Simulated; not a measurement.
# AgS2CrTb2Ru2As2O2, r2SCAN: a self-consistent calculation at fixed positions

Program: an electronic-structure code (development build), plane waves with its own PAW datasets. The cell is a stack of two films. It was generated, and needn't be a real material.

## Input

Lengths are in Å, energies in eV and positions fractional. Keys for the starting density, mixing and convergence are left out.

```yaml
crystal:
  lattice:
    - [3.791564, 0.050584, -0.022091]
    - [-0.779059, 7.504833, -4.5e-05]
    - [-0.048916, -0.005741, 8.268215]
  atoms:
    - { symbol: Ag, position: [0.435929, 0.692776, 0.112753] }
    - { symbol: S, position: [0.667951, 0.135463, 0.179272] }
    - { symbol: S, position: [0.768304, 0.453496, 0.234334] }
    - { symbol: Cr, position: [0.230939, 0.261959, 0.093579] }
    - { symbol: Tb, position: [0.68169, 0.060157, 0.803227] }
    - { symbol: Tb, position: [0.126483, 0.768257, 0.517721] }
    - { symbol: Ru, position: [0.691854, 0.416529, 0.537459] }
    - { symbol: Ru, position: [0.087776, 0.391835, 0.781087] }
    - { symbol: As, position: [0.645735, 0.581503, 0.778725] }
    - { symbol: As, position: [0.087857, 0.256513, 0.497114] }
    - { symbol: O, position: [0.63894, 0.911109, 0.51813] }
    - { symbol: O, position: [0.119366, 0.916246, 0.805073] }
kpoints:
  mp_grid: { grid: [5, 3, 2], shift: [0.0, 0.0, 0.0] }
magnetization:
  spin_polarized: false
scf:
  occupations: { method: fermi_dirac }
  lower_state_search: standard
hamiltonian:
  pseudopotentials: { kind: paw }
  xc: r2scan
basis:
  ecutwfc: 500
```

## Result

- Free energy: -55350.7411 eV per cell, -4612.5618 eV per atom (its zero depends on the PAW datasets)
- Energy extrapolated to zero smearing: -55350.5799 eV per cell
- Valence electrons: 157
- k-points at the start of the run: 16
- Spin: not polarised

Electrons near each atom are the smooth valence density's integral over a sphere (radii in Å: Ag 1.40, S 1.32, Cr 1.40, Tb 1.40, Ru 1.40, As 1.40, O 0.95). The spheres may overlap, only waves up to 11 Å⁻¹ are summed, and the values aren't ionic charges.

| Atom | Electrons |
|---|---|
| Ag 1 | 17.86 |
| S 2 | 5.48 |
| S 3 | 5.32 |
| Cr 4 | 13.38 |
| Tb 5 | 16.90 |
| Tb 6 | 16.85 |
| Ru 7 | 15.79 |
| Ru 8 | 15.37 |
| As 9 | 14.43 |
| As 10 | 14.69 |
| O 11 | 5.67 |
| O 12 | 5.67 |

Long-wave Fourier components of the smooth valence density, as its integral over the cell times exp(-iG·r), in electrons:

| h k l | d, Å | Re | Im |
|---|---|---|---|
| 0 0 1 | 8.268 | -11.2 | 27.2 |
| 0 1 0 | 7.515 | -17.7 | -8.82 |
| 0 1 -1 | 5.564 | 0.44 | -1.12 |
| 0 1 1 | 5.558 | 6.58 | 0.51 |
| 0 0 2 | 4.134 | 4.53 | -17.4 |
| 1 0 0 | 3.776 | -0.67 | 1.37 |
| 0 2 0 | 3.757 | -14.6 | 5.61 |
| 0 1 -2 | 3.624 | -3.46 | -8.33 |
| 0 1 2 | 3.620 | 6.37 | 14.2 |
| 1 -1 0 | 3.503 | -1.55 | 17.4 |
| 1 0 -1 | 3.450 | -4.34 | -16.2 |
| 0 2 -1 | 3.422 | 11.2 | -54.1 |
| 1 0 1 | 3.420 | -36.3 | 2.37 |
| 0 2 1 | 3.419 | -1.30 | 3.87 |

This state isn't known to be the ground state.
